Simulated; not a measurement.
# Ba4S7Cl4Sb4, r2SCAN: a self-consistent calculation at fixed positions

Program: an electronic-structure code (development build), plane waves with its own PAW datasets. The cell is a crystal's, with a point defect. It was generated, and needn't be a real material.

## Input

Lengths are in Å, energies in eV and positions fractional. Keys for the starting density, mixing and convergence are left out.

```yaml
crystal:
  lattice:
    - [6.230818, 0.01058, 0.024458]
    - [3.103839, -6.823655, -0.017822]
    - [-0.046115, -0.05181, -11.989708]
  atoms:
    - { symbol: Ba, position: [0.87888, 0.227431, 0.365575] }
    - { symbol: Ba, position: [0.876667, 0.264391, 0.89447] }
    - { symbol: Ba, position: [0.134593, 0.722648, 0.125454] }
    - { symbol: Ba, position: [0.18634, 0.729868, 0.64815] }
    - { symbol: S, position: [0.285222, 0.9833, 0.996934] }
    - { symbol: S, position: [0.281092, 0.981053, 0.499027] }
    - { symbol: S, position: [0.719909, 0.983378, 0.256287] }
    - { symbol: S, position: [0.735897, 0.999313, 0.748178] }
    - { symbol: S, position: [0.704558, 0.988878, 0.007936] }
    - { symbol: S, position: [0.694747, 0.012031, 0.508982] }
    - { symbol: S, position: [0.302985, 0.973689, 0.742219] }
    - { symbol: Cl, position: [0.238238, 0.519354, 0.376344] }
    - { symbol: Cl, position: [0.24167, 0.507573, 0.873643] }
    - { symbol: Cl, position: [0.774837, 0.495975, 0.128086] }
    - { symbol: Cl, position: [0.768877, 0.482268, 0.633786] }
    - { symbol: Sb, position: [0.575584, 0.85289, 0.381358] }
    - { symbol: Sb, position: [0.584645, 0.867639, 0.883217] }
    - { symbol: Sb, position: [0.459878, 0.10688, 0.13004] }
    - { symbol: Sb, position: [0.410072, 0.143143, 0.623755] }
kpoints:
  mp_grid: { grid: [3, 3, 2], shift: [0.5, 0.0, 0.5] }
magnetization:
  spin_polarized: false
scf:
  occupations: { method: gaussian, width: 0.1231 }
  lower_state_search: "off"
hamiltonian:
  pseudopotentials: { kind: paw }
  xc: r2scan
basis:
  ecutwfc: 500
```

## Result

- Free energy: -60539.9335 eV per cell, -3186.3123 eV per atom (its zero depends on the PAW datasets)
- Energy extrapolated to zero smearing: -60539.9333 eV per cell
- Valence electrons: 170
- k-points at the start of the run: 9
- Spin: not polarised

Electrons near each atom are the smooth valence density's integral over a sphere (radii in Å: Ba 1.40, S 1.32, Cl 1.28, Sb 1.40). The spheres may overlap, only waves up to 11 Å⁻¹ are summed, and the values aren't ionic charges.

| Atom | Electrons |
|---|---|
| Ba 1 | 7.40 |
| Ba 2 | 7.37 |
| Ba 3 | 7.36 |
| Ba 4 | 7.50 |
| S 5 | 5.88 |
| S 6 | 5.88 |
| S 7 | 6.04 |
| S 8 | 5.72 |
| S 9 | 6.29 |
| S 10 | 5.91 |
| S 11 | 5.95 |
| Cl 12 | 6.18 |
| Cl 13 | 6.21 |
| Cl 14 | 6.20 |
| Cl 15 | 6.18 |
| Sb 16 | 13.63 |
| Sb 17 | 13.97 |
| Sb 18 | 13.90 |
| Sb 19 | 13.79 |

Long-wave Fourier components of the smooth valence density, as its integral over the cell times exp(-iG·r), in electrons:

| h k l | d, Å | Re | Im |
|---|---|---|---|
| 0 0 1 | 11.989 | 1.29 | 5.23 |
| 0 1 0 | 6.829 | 44.4 | 4.47 |
| 0 0 2 | 5.995 | 4.36 | -1.05 |
| 0 1 1 | 5.956 | 0.39 | 4.09 |
| 0 1 -1 | 5.912 | -0.67 | -0.96 |
| 1 0 0 | 5.676 | -32.6 | 4.76 |
| 1 1 0 | 5.662 | -33.2 | 3.46 |
| 1 0 -1 | 5.151 | -6.15 | 5.26 |
| 1 1 -1 | 5.126 | -6.98 | 1.13 |
| 1 1 1 | 5.113 | 3.26 | 2.32 |
| 1 0 1 | 5.109 | 9.68 | 2.90 |
| 0 1 2 | 4.525 | -6.71 | -1.06 |
| 0 1 -2 | 4.486 | 18.3 | -0.29 |
| 1 0 -2 | 4.144 | 12.0 | -4.43 |

This state isn't known to be the ground state.
